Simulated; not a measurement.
# IAs4Te6K, PBEsol: a self-consistent calculation at fixed positions

Program: an electronic-structure code (development build), plane waves with its own PAW datasets. The cell is a known structure type with other elements put in, at an estimated volume. It was generated, and needn't be a real material.

## Input

Lengths are in Å, energies in eV and positions fractional. Keys for the starting density, mixing and convergence are left out.

```yaml
crystal:
  lattice:
    - [3.179958, 5.507844, 0.0]
    - [-3.179958, 5.507844, 0.0]
    - [0.0, 0.0, 11.050807]
  atoms:
    - { symbol: I, position: [0.0, 0.0, 0.0] }
    - { symbol: As, position: [0.3333, 0.3334, 0.215] }
    - { symbol: As, position: [0.6666, 0.6667, 0.215] }
    - { symbol: As, position: [0.3333, 0.3334, 0.785] }
    - { symbol: As, position: [0.6667, 0.6667, 0.785] }
    - { symbol: Te, position: [0.5, 0.5, 0.323] }
    - { symbol: Te, position: [0.5, 0.0, 0.323] }
    - { symbol: Te, position: [0.0, 0.5, 0.323] }
    - { symbol: Te, position: [0.0, 0.5, 0.677] }
    - { symbol: Te, position: [0.5, 0.0, 0.677] }
    - { symbol: Te, position: [0.5, 0.5, 0.677] }
    - { symbol: K, position: [0.0, 0.0, 0.5] }
kpoints:
  mp_grid: { grid: [3, 3, 2], shift: [0.0, 0.0, 0.0] }
magnetization:
  spin_polarized: false
scf:
  occupations: { method: fermi_dirac }
  lower_state_search: "off"
hamiltonian:
  pseudopotentials: { kind: paw }
  xc: pbesol
basis:
  ecutwfc: 420
```

## Result

- Free energy: -69590.9046 eV per cell, -5799.2420 eV per atom (its zero depends on the PAW datasets)
- Energy extrapolated to zero smearing: -69590.8925 eV per cell
- Valence electrons: 182
- k-points at the start of the run: 8
- Spin: not polarised

Electrons near each atom are the smooth valence density's integral over a sphere (radii in Å: I 1.40, As 1.40, Te 1.40, K 1.40). The spheres may overlap, only waves up to 11 Å⁻¹ are summed, and the values aren't ionic charges.

| Atom | Electrons |
|---|---|
| I 1 | 15.04 |
| As 2 | 15.12 |
| As 3 | 15.12 |
| As 4 | 15.12 |
| As 5 | 15.12 |
| Te 6 | 14.76 |
| Te 7 | 14.76 |
| Te 8 | 14.76 |
| Te 9 | 14.76 |
| Te 10 | 14.76 |
| Te 11 | 14.76 |
| K 12 | 7.81 |

Long-wave Fourier components of the smooth valence density, as its integral over the cell times exp(-iG·r), in electrons:

| h k l | d, Å | Re | Im |
|---|---|---|---|
| 0 0 1 | 11.051 | -19.8 | 0.00 |
| 0 0 2 | 5.525 | -73.9 | 0.00 |
| 0 1 0 | 5.508 | -30.9 | 0.01 |
| 1 0 0 | 5.508 | -30.9 | 0.00 |
| 1 1 0 | 5.508 | -30.9 | 0.00 |
| 0 1 1 | 4.929 | 12.7 | 0.00 |
| 0 1 -1 | 4.929 | 12.7 | 0.00 |
| 1 0 1 | 4.929 | 12.7 | 0.01 |
| 1 0 -1 | 4.929 | 12.7 | -0.01 |
| 1 1 1 | 4.929 | 12.7 | -0.01 |
| 1 1 -1 | 4.929 | 12.7 | 0.01 |
| 0 1 2 | 3.901 | 53.1 | -0.01 |
| 0 1 -2 | 3.901 | 53.1 | -0.01 |
| 1 0 2 | 3.901 | 53.1 | 0.01 |

This state isn't known to be the ground state.
